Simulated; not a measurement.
# Hg2Al4F8, r2SCAN: a self-consistent calculation at fixed positions

Program: an electronic-structure code (development build), plane waves with its own PAW datasets. The cell is a known structure type with other elements put in, then strained and with its atoms displaced. It was generated, and needn't be a real material.

## Input

Lengths are in Å, energies in eV and positions fractional. Keys for the starting density, mixing and convergence are left out.

```yaml
crystal:
  lattice:
    - [-8.614714, -0.040467, 0.07364]
    - [-0.044142, 0.049727, 4.968247]
    - [1.8e-05, 4.615566, 2.529408]
  atoms:
    - { symbol: Hg, position: [0.750604, 0.958358, 0.070518] }
    - { symbol: Hg, position: [0.24772, 0.034204, 0.948565] }
    - { symbol: Al, position: [0.948446, 0.324175, 0.379166] }
    - { symbol: Al, position: [0.056624, 0.700022, 0.65533] }
    - { symbol: Al, position: [0.550971, 0.382342, 0.345853] }
    - { symbol: Al, position: [0.443213, 0.711191, 0.661168] }
    - { symbol: F, position: [0.940741, 0.007364, 0.364756] }
    - { symbol: F, position: [0.060138, 0.413891, 0.594838] }
    - { symbol: F, position: [0.554411, 0.008272, 0.380039] }
    - { symbol: F, position: [0.436942, 0.381204, 0.630434] }
    - { symbol: F, position: [0.994438, 0.665863, 0.001264] }
    - { symbol: F, position: [0.502855, 0.623902, 0.022272] }
    - { symbol: F, position: [0.750246, 0.472897, 0.373527] }
    - { symbol: F, position: [0.253328, 0.831995, 0.647198] }
kpoints:
  mp_grid: { grid: [2, 4, 4], shift: [0.5, 0.0, 0.0] }
magnetization:
  spin_polarized: false
scf:
  occupations: { method: gaussian, width: 0.2583 }
  lower_state_search: "off"
hamiltonian:
  pseudopotentials: { kind: paw }
  xc: r2scan
basis:
  ecutwfc: 500
```

## Result

- Free energy: -36294.8675 eV per cell, -2592.4905 eV per atom (its zero depends on the PAW datasets)
- Energy extrapolated to zero smearing: -36294.8273 eV per cell
- Valence electrons: 108
- k-points at the start of the run: 16
- Spin: not polarised

Electrons near each atom are the smooth valence density's integral over a sphere (radii in Å: Hg 1.40, Al 1.40, F 0.96). The spheres may overlap, only waves up to 11 Å⁻¹ are summed, and the values aren't ionic charges.

| Atom | Electrons |
|---|---|
| Hg 1 | 18.77 |
| Hg 2 | 18.73 |
| Al 3 | 4.40 |
| Al 4 | 4.33 |
| Al 5 | 4.73 |
| Al 6 | 4.21 |
| F 7 | 6.90 |
| F 8 | 6.93 |
| F 9 | 6.84 |
| F 10 | 6.86 |
| F 11 | 6.80 |
| F 12 | 6.91 |
| F 13 | 6.87 |
| F 14 | 6.88 |

Long-wave Fourier components of the smooth valence density, as its integral over the cell times exp(-iG·r), in electrons:

| h k l | d, Å | Re | Im |
|---|---|---|---|
| 1 0 0 | 8.613 | 0.20 | -0.16 |
| 0 0 1 | 4.590 | 13.3 | -2.83 |
| 0 1 1 | 4.405 | 23.3 | 4.68 |
| 0 1 0 | 4.332 | 20.9 | 7.00 |
| 2 0 0 | 4.307 | -9.98 | 0.51 |
| 1 0 -1 | 4.067 | -27.5 | -0.12 |
| 1 0 1 | 4.034 | 27.1 | -0.81 |
| 1 1 1 | 3.940 | 1.15 | 2.06 |
| 1 -1 -1 | 3.905 | 1.51 | 1.57 |
| 1 1 0 | 3.902 | -1.53 | -0.13 |
| 1 -1 0 | 3.840 | 3.41 | -3.02 |
| 2 0 -1 | 3.156 | -18.4 | 0.94 |
| 2 0 1 | 3.125 | -19.1 | -0.44 |
| 2 1 1 | 3.097 | -27.8 | 0.04 |

This state isn't known to be the ground state.
